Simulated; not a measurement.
# Ru4As8, a composed functional: a self-consistent calculation at fixed positions

Program: an electronic-structure code (development build), plane waves with its own PAW datasets. The cell is strained, with displaced atoms. It was generated, and needn't be a real material.

## Input

Lengths are in Å, energies in eV and positions fractional. Keys for the starting density, mixing and convergence are left out.

```yaml
crystal:
  lattice:
    - [5.376163, -0.011343, -0.005881]
    - [-0.012921, 6.11571, -0.011521]
    - [-0.006433, -0.011062, 5.847208]
  atoms:
    - { symbol: Ru, position: [0.013008, 0.991223, 0.00922] }
    - { symbol: Ru, position: [0.009707, 0.003791, 0.487797] }
    - { symbol: Ru, position: [0.50497, 0.499392, 0.244807] }
    - { symbol: Ru, position: [0.506095, 0.497563, 0.743462] }
    - { symbol: As, position: [0.164739, 0.376989, 0.985298] }
    - { symbol: As, position: [0.178122, 0.374649, 0.498833] }
    - { symbol: As, position: [0.826634, 0.647886, 0.000393] }
    - { symbol: As, position: [0.816264, 0.618495, 0.498697] }
    - { symbol: As, position: [0.678372, 0.14457, 0.248055] }
    - { symbol: As, position: [0.675478, 0.121698, 0.755697] }
    - { symbol: As, position: [0.316804, 0.858792, 0.24789] }
    - { symbol: As, position: [0.338552, 0.872004, 0.747611] }
kpoints:
  mp_grid: { grid: [4, 3, 3], shift: [0.5, 0.5, 0.0] }
magnetization:
  spin_polarized: false
scf:
  occupations: { method: fermi_dirac }
  lower_state_search: "off"
hamiltonian:
  pseudopotentials: { kind: paw }
  xc: { exchange: { slater: 0.85, b88: 0.15 }, correlation: pbe }
basis:
  ecutwfc: 420
```

## Result

- Free energy: -61006.4280 eV per cell, -5083.8690 eV per atom (its zero depends on the PAW datasets)
- Energy extrapolated to zero smearing: -61006.4081 eV per cell
- Valence electrons: 184
- k-points at the start of the run: 18
- Spin: not polarised

Electrons near each atom are the smooth valence density's integral over a sphere (radii in Å: Ru 1.40, As 1.40). The spheres may overlap, only waves up to 11 Å⁻¹ are summed, and the values aren't ionic charges.

| Atom | Electrons |
|---|---|
| Ru 1 | 15.67 |
| Ru 2 | 15.53 |
| Ru 3 | 15.66 |
| Ru 4 | 15.62 |
| As 5 | 14.28 |
| As 6 | 14.39 |
| As 7 | 14.43 |
| As 8 | 14.45 |
| As 9 | 14.33 |
| As 10 | 14.31 |
| As 11 | 14.49 |
| As 12 | 14.36 |

Long-wave Fourier components of the smooth valence density, as its integral over the cell times exp(-iG·r), in electrons:

| h k l | d, Å | Re | Im |
|---|---|---|---|
| 0 1 0 | 6.116 | -1.25 | 1.33 |
| 0 0 1 | 5.847 | 0.43 | -0.93 |
| 1 0 0 | 5.376 | -0.16 | -0.08 |
| 0 1 -1 | 4.234 | 1.57 | 2.50 |
| 0 1 1 | 4.218 | 2.48 | 1.88 |
| 1 -1 0 | 4.046 | 17.8 | -1.53 |
| 1 1 0 | 4.029 | 19.7 | -1.74 |
| 1 0 -1 | 3.962 | 1.27 | 3.12 |
| 1 0 1 | 3.953 | 1.50 | -2.29 |
| 1 -1 1 | 3.329 | -3.24 | -1.21 |
| 1 -1 -1 | 3.326 | 2.25 | 0.86 |
| 1 1 -1 | 3.324 | -0.54 | 8.92 |
| 1 1 1 | 3.311 | -0.97 | -2.97 |
| 0 2 0 | 3.058 | 32.6 | 1.54 |

This state isn't known to be the ground state.
